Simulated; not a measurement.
# Co5Ho, PBE: a self-consistent calculation at fixed positions

Program: an electronic-structure code (development build), plane waves with its own PAW datasets. The cell is a known structure type with other elements put in, at an estimated volume. It was generated, and needn't be a real material.

## Input

Lengths are in Å, energies in eV and positions fractional. Keys for the starting density, mixing and convergence are left out.

```yaml
crystal:
  lattice:
    - [2.44483308, 4.23457321, 0.0]
    - [-2.44483308, 4.23457321, 0.0]
    - [0.0, 0.0, 3.96862556]
  atoms:
    - { symbol: Co, position: [0.5, 0.5, 0.5], spin: 3.0 }
    - { symbol: Co, position: [0.5, 0.0, 0.5], spin: -3.0 }
    - { symbol: Co, position: [0.0, 0.5, 0.5], spin: 3.0 }
    - { symbol: Ho, position: [0.0, 0.0, 0.0], spin: -4.0 }
    - { symbol: Co, position: [0.3333, 0.3334, 0.0], spin: 3.0 }
    - { symbol: Co, position: [0.6666, 0.6667, 0.0], spin: -3.0 }
kpoints:
  mp_grid: { grid: [4, 4, 5], shift: [0.0, 0.0, 0.5] }
magnetization:
  spin_polarized: true
scf:
  occupations: { method: fermi_dirac }
hamiltonian:
  pseudopotentials: { kind: paw }
  xc: pbe
basis:
  ecutwfc: 420
```

## Result

- Free energy: -36950.6940 eV per cell, -6158.4490 eV per atom (its zero depends on the PAW datasets)
- Energy extrapolated to zero smearing: -36950.5287 eV per cell
- Valence electrons: 106
- k-points at the start of the run: 42 (the crystal's symmetry wasn't imposed)
- Spin: collinear
- Total spin moment of the cell: about -11.1 μB

Electrons near each atom are the smooth valence density's integral over a sphere (radii in Å: Co 1.39, Ho 1.40). The spheres may overlap, only waves up to 11 Å⁻¹ are summed, and the values aren't ionic charges. The spin moments are the program's own, from other spheres that don't overlap.

| Atom | Electrons | Spin moment, μB |
|---|---|---|
| Co 1 | 16.94 | -1.61 |
| Co 2 | 16.95 | -1.61 |
| Co 3 | 16.95 | -1.61 |
| Ho 4 | 18.97 | -3.60 |
| Co 5 | 16.92 | -1.61 |
| Co 6 | 16.92 | -1.61 |

Long-wave Fourier components of the smooth valence density, as its integral over the cell times exp(-iG·r), in electrons:

| h k l | d, Å | Re | Im |
|---|---|---|---|
| 0 1 0 | 4.235 | -12.6 | 0.00 |
| 1 0 0 | 4.235 | -12.6 | 0.00 |
| 1 1 0 | 4.235 | -12.6 | 0.00 |
| 0 0 1 | 3.969 | 1.74 | 0.00 |
| 0 1 1 | 2.896 | 13.2 | 0.00 |
| 0 1 -1 | 2.896 | 13.2 | 0.00 |
| 1 0 1 | 2.896 | 13.2 | 0.00 |
| 1 0 -1 | 2.896 | 13.2 | 0.00 |
| 1 1 1 | 2.896 | 13.2 | 0.00 |
| 1 1 -1 | 2.896 | 13.2 | 0.00 |
| 1 -1 0 | 2.445 | 22.5 | 0.01 |
| 1 2 0 | 2.445 | 22.6 | -0.01 |
| 2 1 0 | 2.445 | 22.5 | 0.01 |
| 0 2 0 | 2.117 | 29.9 | 0.01 |

This state isn't known to be the ground state. An open f shell has many self-consistent states, and a run often ends in a higher one.
